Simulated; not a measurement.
# Ir3Bi2, ωPBEh: a self-consistent calculation at fixed positions

Program: an electronic-structure code (development build), plane waves with its own PAW datasets. The cell is a known structure type with other elements put in, then strained and with its atoms displaced. It was generated, and needn't be a real material.

## Input

Lengths are in Å, energies in eV and positions fractional. Keys for the starting density, mixing and convergence are left out.

```yaml
crystal:
  lattice:
    - [0.742224, -3.450914, -0.019624]
    - [0.736852, -1.665352, -3.060906]
    - [7.798263, 3.45336, 0.036061]
  atoms:
    - { symbol: Ir, position: [0.385177, 0.81836, 0.633893] }
    - { symbol: Ir, position: [0.622928, 0.175129, 0.381869] }
    - { symbol: Ir, position: [0.971347, 0.983921, 0.005228] }
    - { symbol: Bi, position: [0.844785, 0.553642, 0.18823] }
    - { symbol: Bi, position: [0.255311, 0.390921, 0.801139] }
kpoints:
  mp_grid: { grid: [4, 4, 1], shift: [0, 0, 0] }
magnetization:
  spin_polarized: false
scf:
  occupations: { method: fermi_dirac }
hamiltonian:
  pseudopotentials: { kind: paw }
  xc: wpbeh
basis:
  ecutwfc: 420
```

## Result

The hybrid ran on the mesh above. Its free energy and density were then corrected to a 6×6×2 mesh, by adding the change that a PBE run showed between the two meshes.

- Free energy: -60546.7932 eV per cell, -12109.3586 eV per atom (its zero depends on the PAW datasets)
- Valence electrons: 81
- k-points at the start of the run: 10
- Spin: not polarised

Electrons near each atom are the smooth valence density's integral over a sphere (radii in Å: Ir 1.40, Bi 1.40). The spheres may overlap, only waves up to 11 Å⁻¹ are summed, and the values aren't ionic charges.

| Atom | Electrons |
|---|---|
| Ir 1 | 16.36 |
| Ir 2 | 16.05 |
| Ir 3 | 16.60 |
| Bi 4 | 13.42 |
| Bi 5 | 13.56 |

Long-wave Fourier components of the smooth valence density, as its integral over the cell times exp(-iG·r), in electrons:

| h k l | d, Å | Re | Im |
|---|---|---|---|
| 0 0 1 | 8.292 | 3.00 | 0.89 |
| 0 0 2 | 4.146 | -3.36 | -1.86 |
| 1 1 0 | 3.053 | 4.47 | 4.42 |
| 0 1 0 | 3.052 | 5.27 | -1.20 |
| 1 0 -1 | 3.022 | -1.53 | 6.59 |
| 1 1 -1 | 2.987 | -1.82 | 1.23 |
| 0 1 1 | 2.980 | -6.48 | 1.73 |
| 1 0 0 | 2.962 | -0.69 | 0.83 |
| 0 0 3 | 2.764 | 10.1 | -4.21 |
| 0 1 -1 | 2.761 | 4.64 | 0.11 |
| 1 1 1 | 2.756 | 4.85 | 3.25 |
| 1 0 -2 | 2.731 | 10.4 | 7.67 |
| 1 1 -2 | 2.618 | 37.4 | 1.81 |
| 0 1 2 | 2.608 | 36.4 | 2.16 |

This state isn't known to be the ground state.
